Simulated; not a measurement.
# Mo2Te4ISrSn4Bi2, a composed functional: a self-consistent calculation at fixed positions

Program: an electronic-structure code (development build), plane waves with its own PAW datasets. The cell is a stack of two films. It was generated, and needn't be a real material.

## Input

Lengths are in Å, energies in eV and positions fractional. Keys for the starting density, mixing and convergence are left out.

```yaml
crystal:
  lattice:
    - [3.933228, -0.019393, 0.021068]
    - [0.060651, -12.669407, -0.163831]
    - [0.04385, 0.109034, 8.022892]
  atoms:
    - { symbol: Mo, position: [0.888091, 0.461851, 0.136527] }
    - { symbol: Mo, position: [0.413056, 0.991423, 0.252036] }
    - { symbol: Te, position: [0.894182, 0.110556, 0.104437] }
    - { symbol: Te, position: [0.434599, 0.602518, 0.243348] }
    - { symbol: Te, position: [0.924122, 0.849286, 0.108367] }
    - { symbol: Te, position: [0.411005, 0.358087, 0.242207] }
    - { symbol: I, position: [0.916383, 0.299695, 0.793991] }
    - { symbol: Sr, position: [0.89231, 0.800697, 0.799136] }
    - { symbol: Sn, position: [0.408883, 0.659844, 0.816466] }
    - { symbol: Sn, position: [0.900883, 0.662566, 0.556282] }
    - { symbol: Sn, position: [0.372394, 0.941329, 0.812119] }
    - { symbol: Sn, position: [0.896278, 0.955053, 0.550168] }
    - { symbol: Bi, position: [0.391578, 0.538881, 0.535079] }
    - { symbol: Bi, position: [0.420994, 0.04854, 0.5427] }
kpoints:
  mp_grid: { grid: [5, 2, 3], shift: [0.0, 0.5, 0.5] }
magnetization:
  spin_polarized: false
scf:
  occupations: { method: fermi_dirac }
  lower_state_search: "off"
hamiltonian:
  pseudopotentials: { kind: paw }
  xc: { exchange: { rpbe: 0.27, slater: 0.73 }, correlation: pbesol }
basis:
  ecutwfc: 420
```

## Result

- Free energy: -95637.4595 eV per cell, -6831.2471 eV per atom (its zero depends on the PAW datasets)
- Energy extrapolated to zero smearing: -95637.2791 eV per cell
- Valence electrons: 205
- k-points at the start of the run: 15
- Spin: not polarised

Electrons near each atom are the smooth valence density's integral over a sphere (radii in Å: Mo 1.40, Te 1.40, I 1.40, Sr 1.40, Sn 1.40, Bi 1.40). The spheres may overlap, only waves up to 11 Å⁻¹ are summed, and the values aren't ionic charges.

| Atom | Electrons |
|---|---|
| Mo 1 | 12.66 |
| Mo 2 | 12.69 |
| Te 3 | 14.04 |
| Te 4 | 14.32 |
| Te 5 | 14.21 |
| Te 6 | 14.26 |
| I 7 | 14.97 |
| Sr 8 | 8.99 |
| Sn 9 | 12.53 |
| Sn 10 | 12.79 |
| Sn 11 | 12.56 |
| Sn 12 | 13.09 |
| Bi 13 | 13.35 |
| Bi 14 | 13.76 |

Long-wave Fourier components of the smooth valence density, as its integral over the cell times exp(-iG·r), in electrons:

| h k l | d, Å | Re | Im |
|---|---|---|---|
| 0 1 0 | 12.665 | 8.13 | 21.4 |
| 0 0 1 | 8.021 | -0.78 | -7.91 |
| 0 1 -1 | 6.859 | 16.6 | -18.0 |
| 0 1 1 | 6.696 | -11.4 | 1.18 |
| 0 2 0 | 6.333 | 32.9 | -0.04 |
| 0 2 -1 | 5.036 | -22.1 | 45.9 |
| 0 2 1 | 4.907 | -21.7 | -4.97 |
| 0 3 0 | 4.222 | 35.5 | 15.3 |
| 0 0 2 | 4.010 | -25.1 | -31.2 |
| 1 0 0 | 3.933 | -2.28 | 1.24 |
| 0 1 -2 | 3.853 | 13.2 | 12.3 |
| 0 1 2 | 3.794 | 13.4 | 1.93 |
| 0 3 -1 | 3.777 | -7.48 | -25.8 |
| 1 1 0 | 3.767 | 13.1 | 1.03 |

This state isn't known to be the ground state.
